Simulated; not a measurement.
# B3N6NaSr4, PBE: a self-consistent calculation at fixed positions

Program: an electronic-structure code (development build), plane waves with its own PAW datasets. The cell is strained, with displaced atoms. It was generated, and needn't be a real material.

## Input

Lengths are in Å, energies in eV and positions fractional. Keys for the starting density, mixing and convergence are left out.

```yaml
crystal:
  lattice:
    - [-3.862408, 3.859634, 3.901397]
    - [3.851696, -3.868806, 3.899858]
    - [3.86988, 3.876279, -3.910569]
  atoms:
    - { symbol: B, position: [0.000906, 0.498804, 0.504256] }
    - { symbol: B, position: [0.500173, 0.995932, 0.502709] }
    - { symbol: B, position: [0.503702, 0.507344, 0.01037] }
    - { symbol: "N", position: [0.993197, 0.326117, 0.325071] }
    - { symbol: "N", position: [0.331749, 0.996678, 0.31679] }
    - { symbol: "N", position: [0.001022, 0.678527, 0.672923] }
    - { symbol: "N", position: [0.67286, 0.993671, 0.674124] }
    - { symbol: "N", position: [0.328058, 0.320961, 0.000592] }
    - { symbol: "N", position: [0.681603, 0.678271, 0.004623] }
    - { symbol: Na, position: [0.995017, 0.991625, 0.997021] }
    - { symbol: Sr, position: [0.489563, 0.502168, 0.497486] }
    - { symbol: Sr, position: [0.506481, 0.005599, 0.004043] }
    - { symbol: Sr, position: [0.004352, 0.00665, 0.503408] }
    - { symbol: Sr, position: [0.002754, 0.503582, 0.001303] }
kpoints:
  mp_grid: { grid: [4, 4, 4], shift: [0.5, 0.5, 0.5] }
magnetization:
  spin_polarized: false
scf:
  occupations: { method: fermi_dirac }
  lower_state_search: "off"
hamiltonian:
  pseudopotentials: { kind: paw }
  xc: pbe
basis:
  ecutwfc: 420
```

## Result

- Free energy: -18449.4653 eV per cell, -1317.8190 eV per atom (its zero depends on the PAW datasets)
- Energy extrapolated to zero smearing: -18449.4653 eV per cell
- Valence electrons: 88
- k-points at the start of the run: 32
- Spin: not polarised

Electrons near each atom are the smooth valence density's integral over a sphere (radii in Å: B 1.15, N 1.02, Na 1.40, Sr 1.40). The spheres may overlap, only waves up to 11 Å⁻¹ are summed, and the values aren't ionic charges.

| Atom | Electrons |
|---|---|
| B 1 | 4.44 |
| B 2 | 4.29 |
| B 3 | 4.14 |
| N 4 | 5.07 |
| N 5 | 5.00 |
| N 6 | 5.04 |
| N 7 | 5.06 |
| N 8 | 5.01 |
| N 9 | 5.00 |
| Na 10 | 8.42 |
| Sr 11 | 8.01 |
| Sr 12 | 8.03 |
| Sr 13 | 8.01 |
| Sr 14 | 8.01 |

Long-wave Fourier components of the smooth valence density, as its integral over the cell times exp(-iG·r), in electrons:

| h k l | d, Å | Re | Im |
|---|---|---|---|
| 0 1 -1 | 5.500 | 7.05 | -0.10 |
| 1 0 -1 | 5.495 | 6.35 | 0.05 |
| 1 0 0 | 5.487 | 6.54 | 0.14 |
| 0 1 0 | 5.480 | 6.91 | 0.61 |
| 0 0 1 | 5.470 | 6.79 | -0.42 |
| 1 -1 0 | 5.460 | 6.31 | 0.41 |
| 1 1 -1 | 3.901 | 0.27 | 1.09 |
| 1 -1 1 | 3.868 | 0.42 | -0.56 |
| 1 -1 -1 | 3.861 | 0.57 | -1.80 |
| 1 1 -2 | 3.181 | -5.57 | 0.59 |
| 2 0 -1 | 3.174 | -6.66 | -0.21 |
| 0 2 -1 | 3.173 | -5.52 | 0.44 |
| 1 1 0 | 3.171 | -6.01 | 1.00 |
| 0 1 -2 | 3.168 | -6.20 | 0.44 |

This state isn't known to be the ground state.
